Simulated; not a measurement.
# Br6Fe, r2SCAN: a self-consistent calculation at fixed positions

Program: an electronic-structure code (development build), plane waves with its own PAW datasets. The system is an isolated atom, molecule or cluster in a periodic box.

## Input

Lengths are in Å, energies in eV and positions fractional. Keys for the starting density, mixing and convergence are left out.

```yaml
crystal:
  lattice:
    - [14.011019, 0.0, 0.0]
    - [0.0, 14.011019, 0.0]
    - [0.0, 0.0, 14.011019]
  atoms:
    - { symbol: Br, position: [0.500001311, 0.348563222, 0.391817341] }
    - { symbol: Br, position: [0.368851335, 0.424282747, 0.608182659] }
    - { symbol: Br, position: [0.368853958, 0.575717253, 0.391817341] }
    - { symbol: Br, position: [0.631146042, 0.424282747, 0.608182659] }
    - { symbol: Br, position: [0.631148665, 0.575717253, 0.391817341] }
    - { symbol: Fe, position: [0.5, 0.5, 0.5], spin: 4 }
    - { symbol: Br, position: [0.499998689, 0.651436778, 0.608182659] }
kpoints:
  mp_grid: { grid: [1, 1, 1], shift: [0.0, 0.0, 0.0] }
magnetization:
  spin_polarized: true
scf:
  occupations: { method: fermi_dirac }
hamiltonian:
  pseudopotentials: { kind: paw }
  xc: r2scan
basis:
  ecutwfc: 500
```

## Result

- Free energy: -21242.6391 eV per cell, -3034.6627 eV per atom (its zero depends on the PAW datasets)
- Energy extrapolated to zero smearing: -21242.4716 eV per cell
- Valence electrons: 58
- k-points at the start of the run: 1
- Spin: collinear
- Total spin moment of the cell: about 7.6 μB

Electrons near each atom are the smooth valence density's integral over a sphere (radii in Å: Br 1.40, Fe 1.40). The spheres may overlap, only waves up to 11 Å⁻¹ are summed, and the values aren't ionic charges. The spin moments are the program's own, from other spheres that don't overlap.

| Atom | Electrons | Spin moment, μB |
|---|---|---|
| Br 1 | 5.88 | 0.44 |
| Br 2 | 5.88 | 0.44 |
| Br 3 | 5.88 | 0.44 |
| Br 4 | 5.88 | 0.44 |
| Br 5 | 5.88 | 0.44 |
| Fe 6 | 14.87 | 3.90 |
| Br 7 | 5.88 | 0.44 |

Long-wave Fourier components of the smooth valence density, as its integral over the cell times exp(-iG·r), in electrons:

| h k l | d, Å | Re | Im |
|---|---|---|---|
| 0 0 1 | 14.011 | -47.0 | 0.00 |
| 0 1 0 | 14.011 | -47.3 | 0.00 |
| 1 0 0 | 14.011 | -47.3 | 0.00 |
| 0 1 1 | 9.907 | 39.7 | 0.00 |
| 0 1 -1 | 9.907 | 38.1 | 0.00 |
| 1 0 1 | 9.907 | 38.9 | 0.00 |
| 1 0 -1 | 9.907 | 38.9 | 0.00 |
| 1 1 0 | 9.907 | 38.3 | 0.00 |
| 1 -1 0 | 9.907 | 38.3 | 0.00 |
| 1 1 1 | 8.089 | -30.6 | 0.00 |
| 1 1 -1 | 8.089 | -33.6 | 0.00 |
| 1 -1 1 | 8.089 | -33.6 | 0.00 |
| 1 -1 -1 | 8.089 | -30.6 | 0.00 |
| 0 0 2 | 7.005 | 22.1 | 0.00 |

This state isn't known to be the ground state.
